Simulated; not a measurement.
# Se4Nd2Rb2, PBE: a self-consistent calculation at fixed positions

Program: an electronic-structure code (development build), plane waves with its own PAW datasets. The cell is strained, with displaced atoms. It was generated, and needn't be a real material.

## Input

Lengths are in Å, energies in eV and positions fractional. Keys for the starting density, mixing and convergence are left out.

```yaml
crystal:
  lattice:
    - [6.78749, 3.678239, 0.066352]
    - [-2.346223, 3.823258, -0.052805]
    - [2.371232, 1.177575, 7.882196]
  atoms:
    - { symbol: Se, position: [0.271608, 0.504974, 0.70201] }
    - { symbol: Se, position: [0.780861, 0.987857, 0.719653] }
    - { symbol: Se, position: [0.226492, 0.01004, 0.295756] }
    - { symbol: Se, position: [0.740732, 0.475275, 0.300884] }
    - { symbol: Nd, position: [0.987983, 0.501135, 0.504261] }
    - { symbol: Nd, position: [0.50023, 0.99389, 0.507531] }
    - { symbol: Rb, position: [0.008359, 0.971874, 0.00452] }
    - { symbol: Rb, position: [0.494596, 0.513826, 0.000479] }
kpoints:
  mp_grid: { grid: [3, 4, 3], shift: [0.5, 0.0, 0.0] }
magnetization:
  spin_polarized: false
scf:
  occupations: { method: fermi_dirac }
  lower_state_search: "off"
hamiltonian:
  pseudopotentials: { kind: paw }
  xc: pbe
basis:
  ecutwfc: 420
```

## Result

- Free energy: -43083.0626 eV per cell, -5385.3828 eV per atom (its zero depends on the PAW datasets)
- Energy extrapolated to zero smearing: -43082.3927 eV per cell
- Valence electrons: 110
- k-points at the start of the run: 19
- Spin: not polarised

Electrons near each atom are the smooth valence density's integral over a sphere (radii in Å: Se 1.40, Nd 1.40, Rb 1.40). The spheres may overlap, only waves up to 11 Å⁻¹ are summed, and the values aren't ionic charges.

| Atom | Electrons |
|---|---|
| Se 1 | 15.04 |
| Se 2 | 15.03 |
| Se 3 | 15.02 |
| Se 4 | 15.05 |
| Nd 5 | 11.42 |
| Nd 6 | 11.40 |
| Rb 7 | 7.46 |
| Rb 8 | 7.46 |

Long-wave Fourier components of the smooth valence density, as its integral over the cell times exp(-iG·r), in electrons:

| h k l | d, Å | Re | Im |
|---|---|---|---|
| 0 0 1 | 7.858 | -25.2 | 1.08 |
| 1 0 0 | 7.291 | 2.17 | 0.24 |
| 1 0 1 | 6.500 | -0.61 | -1.21 |
| 1 0 -1 | 4.645 | 0.04 | 0.45 |
| 0 1 0 | 4.478 | 0.03 | 0.55 |
| 1 0 2 | 4.052 | -5.16 | 0.10 |
| 0 1 -1 | 3.930 | 5.67 | 1.50 |
| 0 0 2 | 3.929 | -15.0 | 0.94 |
| 1 -1 0 | 3.892 | -0.01 | -1.14 |
| 0 1 1 | 3.852 | -2.29 | 1.68 |
| 2 0 1 | 3.814 | -5.53 | -1.01 |
| 1 -1 1 | 3.792 | -21.6 | 3.60 |
| 1 1 0 | 3.744 | 1.45 | -0.42 |
| 2 0 0 | 3.645 | -20.8 | 3.95 |

This state isn't known to be the ground state.
